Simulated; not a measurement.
# Rh6C4Mg, PBE: a self-consistent calculation at fixed positions

Program: an electronic-structure code (development build), plane waves with its own PAW datasets. The cell is a known structure type with other elements put in, then strained and with its atoms displaced. It was generated, and needn't be a real material.

## Input

Lengths are in Å, energies in eV and positions fractional. Keys for the starting density, mixing and convergence are left out.

```yaml
crystal:
  lattice:
    - [3.111088, 5.468493, 0.056608]
    - [-3.260485, 5.554747, 0.000915]
    - [0.027882, 0.016627, 3.176888]
  atoms:
    - { symbol: Rh, position: [0.197126, 0.624898, 0.539192] }
    - { symbol: Rh, position: [0.640564, 0.178379, 0.490335] }
    - { symbol: Rh, position: [0.214002, 0.170982, 0.512668] }
    - { symbol: Rh, position: [0.564148, 0.922364, 0.022079] }
    - { symbol: Rh, position: [0.934704, 0.515686, 0.982798] }
    - { symbol: Rh, position: [0.523508, 0.547108, 0.014269] }
    - { symbol: C, position: [0.342115, 0.321134, 0.033333] }
    - { symbol: Mg, position: [0.00669, 0.985446, 0.997781] }
    - { symbol: C, position: [0.830687, 0.372644, 0.510317] }
    - { symbol: C, position: [0.385633, 0.799445, 0.507294] }
    - { symbol: C, position: [0.819907, 0.806747, 0.526228] }
kpoints:
  mp_grid: { grid: [4, 3, 6], shift: [0.0, 0.0, 0.0] }
magnetization:
  spin_polarized: false
scf:
  occupations: { method: fermi_dirac }
  lower_state_search: "off"
hamiltonian:
  pseudopotentials: { kind: paw }
  xc: pbe
basis:
  ecutwfc: 420
```

## Result

- Free energy: -41337.4563 eV per cell, -3757.9506 eV per atom (its zero depends on the PAW datasets)
- Energy extrapolated to zero smearing: -41337.3705 eV per cell
- Valence electrons: 128
- k-points at the start of the run: 38
- Spin: not polarised

Electrons near each atom are the smooth valence density's integral over a sphere (radii in Å: Rh 1.40, C 1.06, Mg 1.40). The spheres may overlap, only waves up to 11 Å⁻¹ are summed, and the values aren't ionic charges.

| Atom | Electrons |
|---|---|
| Rh 1 | 17.10 |
| Rh 2 | 16.98 |
| Rh 3 | 17.00 |
| Rh 4 | 17.07 |
| Rh 5 | 17.03 |
| Rh 6 | 17.02 |
| C 7 | 3.79 |
| Mg 8 | 9.49 |
| C 9 | 3.84 |
| C 10 | 3.90 |
| C 11 | 3.90 |

Long-wave Fourier components of the smooth valence density, as its integral over the cell times exp(-iG·r), in electrons:

| h k l | d, Å | Re | Im |
|---|---|---|---|
| 0 1 0 | 5.580 | -5.51 | -1.39 |
| 1 1 0 | 5.510 | -6.71 | 4.14 |
| 1 0 0 | 5.450 | -8.24 | -2.42 |
| 1 2 0 | 3.220 | -9.08 | 5.97 |
| 1 -1 0 | 3.184 | -8.32 | 3.34 |
| 0 0 1 | 3.176 | 2.52 | 1.88 |
| 2 1 0 | 3.145 | -8.18 | -2.59 |
| 0 2 0 | 2.790 | 14.0 | -18.1 |
| 0 1 -1 | 2.772 | -5.38 | 18.4 |
| 1 0 1 | 2.769 | -0.42 | 21.1 |
| 1 1 1 | 2.765 | -6.41 | -14.8 |
| 2 2 0 | 2.755 | 15.3 | 19.2 |
| 0 1 1 | 2.749 | -8.28 | 12.9 |
| 1 1 -1 | 2.739 | -4.45 | -14.5 |

This state isn't known to be the ground state.
